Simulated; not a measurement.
# Sr4Li4Sb4, BLYP: a self-consistent calculation at fixed positions

Program: an electronic-structure code (development build), plane waves with its own PAW datasets. The cell is disordered. It was generated, and needn't be a real material.

## Input

Lengths are in Å, energies in eV and positions fractional. Keys for the starting density, mixing and convergence are left out.

```yaml
crystal:
  lattice:
    - [7.319102, -0.778928, 0.253775]
    - [-1.160725, 7.296961, 0.57642]
    - [-0.027263, 0.889459, 7.094126]
  atoms:
    - { symbol: Sr, position: [0.141232, 0.09571, 0.332756] }
    - { symbol: Sr, position: [0.075179, 0.746828, 0.785226] }
    - { symbol: Sr, position: [0.762923, 0.358057, 0.323185] }
    - { symbol: Sr, position: [0.49879, 0.641144, 0.510973] }
    - { symbol: Li, position: [0.482493, 0.720095, 0.931986] }
    - { symbol: Li, position: [0.184642, 0.612355, 0.211473] }
    - { symbol: Li, position: [0.78544, 0.991484, 0.640879] }
    - { symbol: Li, position: [0.446822, 0.093597, 0.651477] }
    - { symbol: Sb, position: [0.811093, 0.814673, 0.138021] }
    - { symbol: Sb, position: [0.802278, 0.316876, 0.801643] }
    - { symbol: Sb, position: [0.232146, 0.363444, 0.89745] }
    - { symbol: Sb, position: [0.512297, 0.017899, 0.133839] }
kpoints:
  mp_grid: { grid: [3, 3, 3], shift: [0.0, 0.5, 0.0] }
magnetization:
  spin_polarized: false
scf:
  occupations: { method: methfessel_paxton, width: 0.1326 }
  lower_state_search: "off"
hamiltonian:
  pseudopotentials: { kind: paw }
  xc: blyp
basis:
  ecutwfc: 420
```

## Result

- Free energy: -41053.9452 eV per cell, -3421.1621 eV per atom (its zero depends on the PAW datasets)
- Energy extrapolated to zero smearing: -41053.9438 eV per cell
- Valence electrons: 112
- k-points at the start of the run: 14
- Spin: not polarised

Electrons near each atom are the smooth valence density's integral over a sphere (radii in Å: Sr 1.40, Li 1.40, Sb 1.40). The spheres may overlap, only waves up to 11 Å⁻¹ are summed, and the values aren't ionic charges.

| Atom | Electrons |
|---|---|
| Sr 1 | 8.06 |
| Sr 2 | 8.07 |
| Sr 3 | 8.07 |
| Sr 4 | 8.06 |
| Li 5 | 2.67 |
| Li 6 | 2.50 |
| Li 7 | 2.60 |
| Li 8 | 2.53 |
| Sb 9 | 13.20 |
| Sb 10 | 13.09 |
| Sb 11 | 13.11 |
| Sb 12 | 13.11 |

Long-wave Fourier components of the smooth valence density, as the integral over the cell of the density times exp(-iG·r), in electrons:

| h k l | d, Å | Re | Im |
|---|---|---|---|
| 1 0 0 | 7.098 | -1.00 | 9.93 |
| 0 1 0 | 7.000 | 2.93 | -5.00 |
| 0 0 1 | 6.986 | 18.3 | -2.62 |
| 1 -1 0 | 5.817 | -4.64 | 4.78 |
| 0 1 1 | 5.570 | 12.8 | -20.5 |
| 1 0 1 | 5.170 | 9.73 | 7.19 |
| 1 0 -1 | 4.808 | -4.85 | -8.83 |
| 1 -1 -1 | 4.751 | 1.19 | 13.4 |
| 0 1 -1 | 4.492 | -6.23 | 17.0 |
| 1 1 0 | 4.430 | -8.79 | 1.48 |
| 1 -1 1 | 4.234 | -6.85 | -3.87 |
| 1 1 1 | 4.087 | -23.4 | 29.9 |
| 2 -1 0 | 3.572 | 15.9 | -21.3 |
| 2 0 0 | 3.549 | -12.8 | 1.81 |

This state isn't known to be the ground state.
